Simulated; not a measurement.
# Ag3Gd3H3, a composed functional +U: a self-consistent calculation at fixed positions

Program: an electronic-structure code (development build), plane waves with its own PAW datasets. The cell is a known structure type with other elements put in, then strained and with its atoms displaced. It was generated, and needn't be a real material.

## Input

Lengths are in Å, energies in eV and positions fractional. Keys for the starting density, mixing and convergence are left out.

```yaml
crystal:
  lattice:
    - [6.582611, -0.054737, -0.008019]
    - [-3.33871, 5.761199, -0.040949]
    - [-0.004753, -0.03077, 3.970534]
  atoms:
    - { symbol: Ag, position: [0.272937, 0.986831, 0.959735] }
    - { symbol: Ag, position: [0.749403, 0.738046, 0.939231] }
    - { symbol: Ag, position: [0.021375, 0.258544, 0.031371] }
    - { symbol: Gd, position: [0.607363, 0.014182, 0.481567] }
    - { symbol: Gd, position: [0.458744, 0.414639, 0.539364] }
    - { symbol: Gd, position: [0.023714, 0.605218, 0.48047] }
    - { symbol: H, position: [0.314952, 0.673111, 0.977858] }
    - { symbol: H, position: [0.651393, 0.276504, 0.018043] }
    - { symbol: H, position: [0.979664, 0.997913, 0.504378] }
kpoints:
  mp_grid: { grid: [3, 3, 5], shift: [0.0, 0.0, 0.0] }
magnetization:
  spin_polarized: false
scf:
  occupations: { method: tetrahedron }
hamiltonian:
  pseudopotentials: { kind: paw }
  xc: { exchange: { rpw86: 0.73, b88: 0.27 }, correlation: vwn5 }
  hubbard:
    projectors: all-electron-ortho-atomic
    sites: [{ species: Gd, l: f, u: 7.3, j: 0.7 }]
basis:
  ecutwfc: 420
```

## Result

- Free energy: -51462.0456 eV per cell, -5718.0051 eV per atom (its zero depends on the PAW datasets)
- Valence electrons: 114
- k-points at the start of the run: 23
- Spin: not polarised

Electrons near each atom are the smooth valence density's integral over a sphere (radii in Å: Ag 1.40, Gd 1.40, H 0.66). The spheres may overlap, only waves up to 11 Å⁻¹ are summed, and the values aren't ionic charges.

| Atom | Electrons |
|---|---|
| Ag 1 | 18.25 |
| Ag 2 | 18.28 |
| Ag 3 | 18.18 |
| Gd 4 | 16.10 |
| Gd 5 | 16.12 |
| Gd 6 | 16.09 |
| H 7 | 0.62 |
| H 8 | 0.64 |
| H 9 | 0.61 |

Eigenvalues of the Hubbard occupation matrices (for one spin):

- Gd 4 4f: 0.00 0.00 0.00 0.98 0.98 0.99 0.99
- Gd 5 4f: 0.00 0.00 0.00 0.99 0.99 0.99 0.99
- Gd 6 4f: 0.00 0.00 0.00 0.98 0.99 0.99 0.99

Long-wave Fourier components of the smooth valence density, as its integral over the cell times exp(-iG·r), in electrons:

| h k l | d, Å | Re | Im |
|---|---|---|---|
| 1 -1 0 | 5.750 | 2.82 | -3.86 |
| 0 1 0 | 5.733 | 5.09 | 1.49 |
| 1 0 0 | 5.668 | 2.79 | 1.28 |
| 0 0 1 | 3.970 | 5.48 | 6.49 |
| 1 -2 0 | 3.329 | -31.2 | -1.73 |
| 2 -1 0 | 3.291 | -25.2 | 17.1 |
| 0 1 -1 | 3.288 | 23.1 | -0.53 |
| 1 1 0 | 3.281 | -22.7 | -2.95 |
| 1 -1 1 | 3.276 | 24.3 | 10.9 |
| 1 0 -1 | 3.267 | 18.4 | 1.25 |
| 1 -1 -1 | 3.259 | 10.4 | -7.19 |
| 0 1 1 | 3.240 | 11.1 | 0.45 |
| 1 0 1 | 3.237 | 17.3 | -11.0 |
| 2 -2 0 | 2.875 | 7.75 | -0.36 |

This state isn't known to be the ground state.
